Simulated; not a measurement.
# Ru4La2, PBE: a self-consistent calculation at fixed positions

Program: an electronic-structure code (development build), plane waves with its own PAW datasets. The cell is disordered. It was generated, and needn't be a real material.

## Input

Lengths are in Å, energies in eV and positions fractional. Keys for the starting density, mixing and convergence are left out.

```yaml
crystal:
  lattice:
    - [5.021245, 0.29358, -0.250353]
    - [0.532762, 4.302476, 0.252491]
    - [0.27944, 0.406364, 5.549369]
  atoms:
    - { symbol: Ru, position: [0.16272, 0.695221, 0.10983] }
    - { symbol: Ru, position: [0.078919, 0.655363, 0.677021] }
    - { symbol: Ru, position: [0.770522, 0.118171, 0.125207] }
    - { symbol: Ru, position: [0.170192, 0.170545, 0.33373] }
    - { symbol: La, position: [0.62494, 0.59321, 0.411265] }
    - { symbol: La, position: [0.42241, 0.067633, 0.774691] }
kpoints:
  mp_grid: { grid: [4, 4, 3], shift: [0.5, 0.0, 0.5] }
magnetization:
  spin_polarized: false
scf:
  occupations: { method: fermi_dirac }
  lower_state_search: "off"
hamiltonian:
  pseudopotentials: { kind: paw }
  xc: pbe
basis:
  ecutwfc: 420
```

## Result

- Free energy: -36011.6619 eV per cell, -6001.9437 eV per atom (its zero depends on the PAW datasets)
- Energy extrapolated to zero smearing: -36011.5161 eV per cell
- Valence electrons: 86
- k-points at the start of the run: 24
- Spin: not polarised

Electrons near each atom are the smooth valence density's integral over a sphere (radii in Å: Ru 1.40, La 1.40). The spheres may overlap, only waves up to 11 Å⁻¹ are summed, and the values aren't ionic charges.

| Atom | Electrons |
|---|---|
| Ru 1 | 15.44 |
| Ru 2 | 15.22 |
| Ru 3 | 15.36 |
| Ru 4 | 15.42 |
| La 5 | 8.61 |
| La 6 | 8.65 |

Long-wave Fourier components of the smooth valence density, as its integral over the cell times exp(-iG·r), in electrons:

| h k l | d, Å | Re | Im |
|---|---|---|---|
| 0 0 1 | 5.518 | 1.77 | -14.3 |
| 1 0 0 | 4.955 | 14.7 | -14.3 |
| 0 1 0 | 4.233 | 4.43 | 3.59 |
| 1 0 -1 | 3.724 | -1.83 | 7.50 |
| 1 0 1 | 3.651 | 3.66 | 1.09 |
| 0 1 1 | 3.607 | -4.18 | -5.80 |
| 1 1 0 | 3.546 | 4.18 | 12.0 |
| 0 1 -1 | 3.155 | 17.3 | 7.46 |
| 1 1 1 | 3.130 | 3.30 | 3.63 |
| 1 -1 0 | 2.968 | -12.4 | -2.34 |
| 1 1 -1 | 2.855 | 19.0 | 21.7 |
| 0 0 2 | 2.759 | -9.98 | -12.9 |
| 1 -1 -1 | 2.741 | -24.3 | 15.0 |
| 1 -1 1 | 2.503 | -3.88 | -2.99 |

This state isn't known to be the ground state.
